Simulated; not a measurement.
# Co15Sn4Mg4, r2SCAN: a self-consistent calculation at fixed positions

Program: an electronic-structure code (development build), plane waves with its own PAW datasets. The cell is a crystal's, with a point defect. It was generated, and needn't be a real material.

## Input

Lengths are in Å, energies in eV and positions fractional. Keys for the starting density, mixing and convergence are left out.

```yaml
crystal:
  lattice:
    - [-3.600667, 6.999835, 3.470296]
    - [3.466867, -3.537013, 6.880983]
    - [3.366621, 3.393669, -0.021549]
  atoms:
    - { symbol: Co, position: [0.319213, 0.461156, 0.085373] }
    - { symbol: Co, position: [0.305513, 0.962037, 0.599335] }
    - { symbol: Co, position: [0.808746, 0.212899, 0.867409] }
    - { symbol: Co, position: [0.8052, 0.712863, 0.33771] }
    - { symbol: Co, position: [0.049594, 0.342023, 0.995385] }
    - { symbol: Co, position: [0.057189, 0.841787, 0.445043] }
    - { symbol: Co, position: [0.578751, 0.587729, 0.205419] }
    - { symbol: Co, position: [0.560823, 0.097715, 0.735545] }
    - { symbol: Co, position: [0.299639, 0.464332, 0.628461] }
    - { symbol: Co, position: [0.314028, 0.960321, 0.057679] }
    - { symbol: Co, position: [0.814575, 0.215454, 0.338145] }
    - { symbol: Co, position: [0.796516, 0.731309, 0.854198] }
    - { symbol: Co, position: [0.312739, 0.715956, 0.353961] }
    - { symbol: Co, position: [0.30441, 0.216249, 0.863357] }
    - { symbol: Co, position: [0.81804, 0.963537, 0.633087] }
    - { symbol: Sn, position: [0.019603, 0.979492, 0.97658] }
    - { symbol: Sn, position: [0.995212, 0.50587, 0.514374] }
    - { symbol: Sn, position: [0.52032, 0.751843, 0.740632] }
    - { symbol: Sn, position: [0.504604, 0.256161, 0.256849] }
    - { symbol: Mg, position: [0.13252, 0.201368, 0.438131] }
    - { symbol: Mg, position: [0.124528, 0.700525, 0.935654] }
    - { symbol: Mg, position: [0.64215, 0.939635, 0.165037] }
    - { symbol: Mg, position: [0.629852, 0.414129, 0.69095] }
kpoints:
  mp_grid: { grid: [3, 2, 4], shift: [0.5, 0.5, 0.0] }
magnetization:
  spin_polarized: false
scf:
  occupations: { method: cold, width: 0.1932 }
  lower_state_search: "off"
hamiltonian:
  pseudopotentials: { kind: paw }
  xc: r2scan
basis:
  ecutwfc: 500
```

## Result

- Free energy: -108822.5067 eV per cell, -4731.4133 eV per atom (its zero depends on the PAW datasets)
- Energy extrapolated to zero smearing: -108822.5273 eV per cell
- Valence electrons: 351
- k-points at the start of the run: 12
- Spin: not polarised

Electrons near each atom are the smooth valence density's integral over a sphere (radii in Å: Co 1.39, Sn 1.40, Mg 1.40). The spheres may overlap, only waves up to 11 Å⁻¹ are summed, and the values aren't ionic charges.

| Atom | Electrons |
|---|---|
| Co 1 | 16.95 |
| Co 2 | 16.99 |
| Co 3 | 16.87 |
| Co 4 | 16.89 |
| Co 5 | 16.82 |
| Co 6 | 16.94 |
| Co 7 | 16.81 |
| Co 8 | 16.90 |
| Co 9 | 16.87 |
| Co 10 | 17.01 |
| Co 11 | 16.84 |
| Co 12 | 17.09 |
| Co 13 | 16.77 |
| Co 14 | 16.97 |
| Co 15 | 17.00 |
| Sn 16 | 12.44 |
| Sn 17 | 12.22 |
| Sn 18 | 12.29 |
| Sn 19 | 12.26 |
| Mg 20 | 9.05 |
| Mg 21 | 9.15 |
| Mg 22 | 9.17 |
| Mg 23 | 9.08 |

Long-wave Fourier components of the smooth valence density, as its integral over the cell times exp(-iG·r), in electrons:

| h k l | d, Å | Re | Im |
|---|---|---|---|
| 0 1 0 | 8.327 | 16.9 | 4.19 |
| 1 0 0 | 8.110 | -4.25 | -10.5 |
| 1 -1 0 | 6.445 | 11.9 | 9.20 |
| 1 1 0 | 5.332 | 2.38 | 15.1 |
| 1 0 1 | 4.587 | -10.8 | -9.19 |
| 0 0 1 | 4.584 | 2.17 | 13.7 |
| 0 2 0 | 4.164 | -19.2 | 4.83 |
| 1 -1 1 | 4.131 | 11.6 | 6.50 |
| 0 1 1 | 4.089 | 15.4 | 0.21 |
| 2 0 0 | 4.055 | -38.4 | 29.3 |
| 1 -2 0 | 4.023 | -50.8 | -61.3 |
| 2 -1 0 | 3.949 | -12.2 | 14.7 |
| 0 1 -1 | 3.946 | -20.8 | -46.3 |
| 1 1 1 | 3.913 | -32.4 | -35.7 |

This state isn't known to be the ground state.
